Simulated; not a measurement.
# ScC3H9, r2SCAN: a self-consistent calculation at fixed positions

Program: an electronic-structure code (development build), plane waves with its own PAW datasets. The system is an isolated atom, molecule or cluster in a periodic box.

## Input

Lengths are in Å, energies in eV and positions fractional. Keys for the starting density, mixing and convergence are left out.

```yaml
crystal:
  lattice:
    - [11.187736, 0.0, 0.0]
    - [0.0, 12.818996, 0.0]
    - [0.0, 0.0, 13.077468]
  atoms:
    - { symbol: Sc, position: [0.562172586, 0.5036206, 0.46742521] }
    - { symbol: C, position: [0.471601388, 0.639201134, 0.363378268] }
    - { symbol: H, position: [0.371554313, 0.661289566, 0.406298869] }
    - { symbol: H, position: [0.521916552, 0.705380405, 0.355970611] }
    - { symbol: H, position: [0.448791629, 0.603060652, 0.288796533] }
    - { symbol: C, position: [0.416712601, 0.358441912, 0.502781582] }
    - { symbol: H, position: [0.337577458, 0.387629578, 0.534490179] }
    - { symbol: H, position: [0.387208023, 0.314221452, 0.434776251] }
    - { symbol: H, position: [0.465621144, 0.294619595, 0.554737228] }
    - { symbol: C, position: [0.599693169, 0.591762559, 0.641948331] }
    - { symbol: H, position: [0.514227303, 0.620173269, 0.68416399] }
    - { symbol: H, position: [0.658466765, 0.533837061, 0.711203467] }
    - { symbol: H, position: [0.662422542, 0.658593958, 0.64611465] }
kpoints:
  mp_grid: { grid: [1, 1, 1], shift: [0.0, 0.0, 0.0] }
magnetization:
  spin_polarized: false
scf:
  occupations: { method: fermi_dirac }
  lower_state_search: "off"
hamiltonian:
  pseudopotentials: { kind: paw }
  xc: r2scan
basis:
  ecutwfc: 500
```

## Result

- Free energy: -3036.8996 eV per cell, -233.6077 eV per atom (its zero depends on the PAW datasets)
- Energy extrapolated to zero smearing: -3036.8996 eV per cell
- Valence electrons: 32
- k-points at the start of the run: 1
- Spin: not polarised

Electrons near each atom are the smooth valence density's integral over a sphere (radii in Å: Sc 1.40, C 1.06, H 0.66). The spheres may overlap, only waves up to 11 Å⁻¹ are summed, and the values aren't ionic charges.

| Atom | Electrons |
|---|---|
| Sc 1 | 9.21 |
| C 2 | 4.22 |
| H 3 | 0.68 |
| H 4 | 0.96 |
| H 5 | 0.85 |
| C 6 | 4.26 |
| H 7 | 0.92 |
| H 8 | 0.86 |
| H 9 | 0.76 |
| C 10 | 3.99 |
| H 11 | 0.79 |
| H 12 | 0.65 |
| H 13 | 0.85 |

Long-wave Fourier components of the smooth valence density, as its integral over the cell times exp(-iG·r), in electrons:

| h k l | d, Å | Re | Im |
|---|---|---|---|
| 0 0 1 | 13.078 | -24.8 | -1.25 |
| 0 1 0 | 12.819 | -23.8 | 4.04 |
| 1 0 0 | 11.188 | -26.8 | 2.48 |
| 0 1 1 | 9.154 | 19.8 | -0.10 |
| 0 1 -1 | 9.154 | 17.5 | -0.76 |
| 1 0 1 | 8.501 | 17.2 | 1.10 |
| 1 0 -1 | 8.501 | 24.6 | -3.35 |
| 1 1 0 | 8.429 | 16.0 | -7.18 |
| 1 -1 0 | 8.429 | 23.9 | -0.04 |
| 1 1 1 | 7.085 | -11.5 | -0.71 |
| 1 1 -1 | 7.085 | -13.6 | 6.48 |
| 1 -1 1 | 7.085 | -14.9 | 3.08 |
| 1 -1 -1 | 7.085 | -23.3 | 0.60 |
| 0 0 2 | 6.539 | 10.7 | 3.28 |

This state isn't known to be the ground state.
